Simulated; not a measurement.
# ZnCo, PBE +U with spin-orbit coupling: a self-consistent calculation at fixed positions

Program: an electronic-structure code (development build), plane waves with its own PAW datasets. The cell is a known structure type with other elements put in, at an estimated volume. It was generated, and needn't be a real material.

## Input

Lengths are in Å, energies in eV and positions fractional. Keys for the starting density, mixing and convergence are left out.

```yaml
crystal:
  lattice:
    - [2.925681, 0.0, 0.0]
    - [0.0, 2.925681, 0.0]
    - [0.0, 0.0, 2.925681]
  atoms:
    - { symbol: Zn, position: [0.0, 0.0, 0.0] }
    - { symbol: Co, position: [0.5, 0.5, 0.5] }
kpoints:
  mp_grid: { grid: [6, 6, 6], shift: [0.5, 0.5, 0.5] }
magnetization:
  noncollinear: true
  spin_orbit: true
scf:
  occupations: { method: fermi_dirac }
hamiltonian:
  pseudopotentials: { kind: paw_fr }
  xc: pbe
  hubbard:
    projectors: all-electron-ortho-atomic
    sites: [{ species: Co, l: d, u: 6.38, j: 0.56 }]
basis:
  ecutwfc: 420
```

## Result

- Free energy: -8441.8506 eV per cell, -4220.9253 eV per atom (its zero depends on the PAW datasets)
- Energy extrapolated to zero smearing: -8441.8414 eV per cell
- Valence electrons: 29
- k-points at the start of the run: 108 (the crystal's symmetry wasn't imposed)
- Spin: spinor wavefunctions, with every site's spin moment under 0.01 μB

Electrons near each atom are the smooth valence density's integral over a sphere (radii in Å: Zn 1.40, Co 1.39). The spheres may overlap, only waves up to 11 Å⁻¹ are summed, and the values aren't ionic charges.

| Atom | Electrons |
|---|---|
| Zn 1 | 11.81 |
| Co 2 | 16.84 |

Eigenvalues of the Hubbard occupation matrices (spin and orbital together):

- Co 2 3d: 0.11 0.11 0.96 0.96 0.96 0.96 0.96 0.96 0.96 0.96

Long-wave Fourier components of the smooth valence density, as the integral over the cell of the density times exp(-iG·r), in electrons:

| h k l | d, Å | Re | Im |
|---|---|---|---|
| 0 0 1 | 2.926 | -4.13 | 0.00 |
| 0 1 0 | 2.926 | -4.13 | 0.00 |
| 1 0 0 | 2.926 | -4.13 | 0.00 |
| 0 1 1 | 2.069 | 16.4 | 0.00 |
| 0 1 -1 | 2.069 | 16.4 | 0.00 |
| 1 0 1 | 2.069 | 16.4 | 0.00 |
| 1 0 -1 | 2.069 | 16.4 | 0.00 |
| 1 1 0 | 2.069 | 16.4 | 0.00 |
| 1 -1 0 | 2.069 | 16.4 | 0.00 |
| 1 1 1 | 1.689 | -2.78 | 0.00 |
| 1 1 -1 | 1.689 | -2.74 | 0.00 |
| 1 -1 1 | 1.689 | -2.74 | 0.00 |
| 1 -1 -1 | 1.689 | -2.74 | 0.00 |
| 0 0 2 | 1.463 | 11.6 | 0.00 |

A later search on this cell and these settings reached a state 774 meV per atom lower, so the state above isn't the ground state.
